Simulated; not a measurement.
# PtF6Zn, PBEsol: a self-consistent calculation at fixed positions

Program: an electronic-structure code (development build), plane waves with its own PAW datasets. The cell matches entry 1536605 of the Crystallography Open Database, at 1.014 times its volume per atom.

## Input

Lengths are in Å, energies in eV and positions fractional. Keys for the starting density, mixing and convergence are left out.

```yaml
crystal:
  lattice:
    - [2.50191, 4.333429, 0.0]
    - [-2.50191, 4.333429, 0.0]
    - [0.0, -2.888953, 4.628705]
  atoms:
    - { symbol: Pt, position: [0.0, 0.0, 0.0] }
    - { symbol: F, position: [0.234, 0.644, 0.745] }
    - { symbol: F, position: [0.867, 0.234, 0.745] }
    - { symbol: F, position: [0.644, 0.867, 0.745] }
    - { symbol: F, position: [0.766, 0.356, 0.255] }
    - { symbol: F, position: [0.133, 0.766, 0.255] }
    - { symbol: F, position: [0.356, 0.133, 0.255] }
    - { symbol: Zn, position: [0.5, 0.5, 0.5] }
kpoints:
  mp_grid: { grid: [4, 4, 4], shift: [0.0, 0.0, 0.0] }
magnetization:
  spin_polarized: false
scf:
  occupations: { method: gaussian, width: 0.1416 }
  lower_state_search: "off"
hamiltonian:
  pseudopotentials: { kind: paw }
  xc: pbesol
basis:
  ecutwfc: 420
```

## Result

- Free energy: -20464.0093 eV per cell, -2558.0012 eV per atom (its zero depends on the PAW datasets)
- Energy extrapolated to zero smearing: -20464.0093 eV per cell
- Valence electrons: 72
- k-points at the start of the run: 14
- Spin: not polarised

Electrons near each atom are the smooth valence density's integral over a sphere (radii in Å: Pt 1.40, F 0.96, Zn 1.40). The spheres may overlap, only waves up to 11 Å⁻¹ are summed, and the values aren't ionic charges.

| Atom | Electrons |
|---|---|
| Pt 1 | 17.96 |
| F 2 | 6.75 |
| F 3 | 6.75 |
| F 4 | 6.75 |
| F 5 | 6.75 |
| F 6 | 6.75 |
| F 7 | 6.75 |
| Zn 8 | 11.90 |

Long-wave Fourier components of the smooth valence density, as its integral over the cell times exp(-iG·r), in electrons:

| h k l | d, Å | Re | Im |
|---|---|---|---|
| 0 0 1 | 4.629 | 2.86 | 0.00 |
| 0 1 0 | 4.137 | 5.53 | 0.00 |
| 1 0 0 | 4.137 | 5.53 | 0.00 |
| 1 1 -1 | 4.137 | 5.53 | 0.00 |
| 1 1 0 | 3.676 | 27.6 | 0.00 |
| 0 1 -1 | 3.676 | 27.6 | 0.00 |
| 1 0 -1 | 3.676 | 27.6 | 0.00 |
| 0 1 1 | 2.709 | 12.0 | 0.00 |
| 1 0 1 | 2.709 | 12.0 | 0.00 |
| 1 1 -2 | 2.709 | 12.0 | 0.00 |
| 2 1 -1 | 2.502 | 3.32 | 0.00 |
| 1 2 -1 | 2.502 | 3.32 | 0.00 |
| 1 -1 0 | 2.502 | 3.32 | 0.00 |
| 1 1 1 | 2.338 | -0.81 | 0.00 |

This state isn't known to be the ground state.
